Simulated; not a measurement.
# Ni2SmGe2, PBE: a self-consistent calculation at fixed positions

Program: an electronic-structure code (development build), plane waves with its own PAW datasets. The cell is a known structure type with other elements put in, then strained and with its atoms displaced. It was generated, and needn't be a real material.

## Input

Lengths are in Å, energies in eV and positions fractional. Keys for the starting density, mixing and convergence are left out.

```yaml
crystal:
  lattice:
    - [-0.02269, 3.898271, -0.001044]
    - [3.894747, -0.02269, -0.00618]
    - [1.943443, 1.939043, -4.784314]
  atoms:
    - { symbol: Ni, position: [0.742943, 0.25794, 0.502457] }
    - { symbol: Ni, position: [0.258806, 0.746981, 0.502543] }
    - { symbol: Sm, position: [0.990228, 0.994395, 0.999659] }
    - { symbol: Ge, position: [0.386789, 0.37976, 0.254911] }
    - { symbol: Ge, position: [0.628247, 0.608143, 0.762922] }
kpoints:
  mp_grid: { grid: [5, 5, 4], shift: [0.0, 0.5, 0.5] }
magnetization:
  spin_polarized: false
scf:
  occupations: { method: fermi_dirac }
  lower_state_search: "off"
hamiltonian:
  pseudopotentials: { kind: paw }
  xc: pbe
basis:
  ecutwfc: 420
```

## Result

- Free energy: -28512.1512 eV per cell, -5702.4302 eV per atom (its zero depends on the PAW datasets)
- Energy extrapolated to zero smearing: -28511.7542 eV per cell
- Valence electrons: 80
- k-points at the start of the run: 50
- Spin: not polarised

Electrons near each atom are the smooth valence density's integral over a sphere (radii in Å: Ni 1.38, Sm 1.40, Ge 1.40). The spheres may overlap, only waves up to 11 Å⁻¹ are summed, and the values aren't ionic charges.

| Atom | Electrons |
|---|---|
| Ni 1 | 18.11 |
| Ni 2 | 18.09 |
| Sm 3 | 13.87 |
| Ge 4 | 13.68 |
| Ge 5 | 13.62 |

Long-wave Fourier components of the smooth valence density, as the integral over the cell of the density times exp(-iG·r), in electrons:

| h k l | d, Å | Re | Im |
|---|---|---|---|
| 0 0 1 | 4.781 | -19.2 | 0.50 |
| 0 1 1 | 3.611 | -3.22 | 0.61 |
| 1 0 1 | 3.610 | -3.33 | 2.19 |
| 1 0 0 | 3.609 | -6.78 | 1.38 |
| 0 1 0 | 3.603 | -6.91 | -0.23 |
| 1 -1 0 | 2.771 | 0.20 | -1.64 |
| 1 1 1 | 2.739 | 0.00 | 0.53 |
| 0 1 2 | 2.470 | 18.4 | -0.60 |
| 1 0 2 | 2.468 | 17.3 | -1.37 |
| 1 0 -1 | 2.467 | 19.6 | 0.52 |
| 0 1 -1 | 2.463 | 18.6 | 1.26 |
| 1 -1 -1 | 2.400 | 30.3 | 0.79 |
| 1 -1 1 | 2.396 | 31.6 | -0.10 |
| 0 0 2 | 2.390 | 13.8 | 1.17 |

This state isn't known to be the ground state. Spin polarisation was switched off, and a magnetic state may lie much lower.
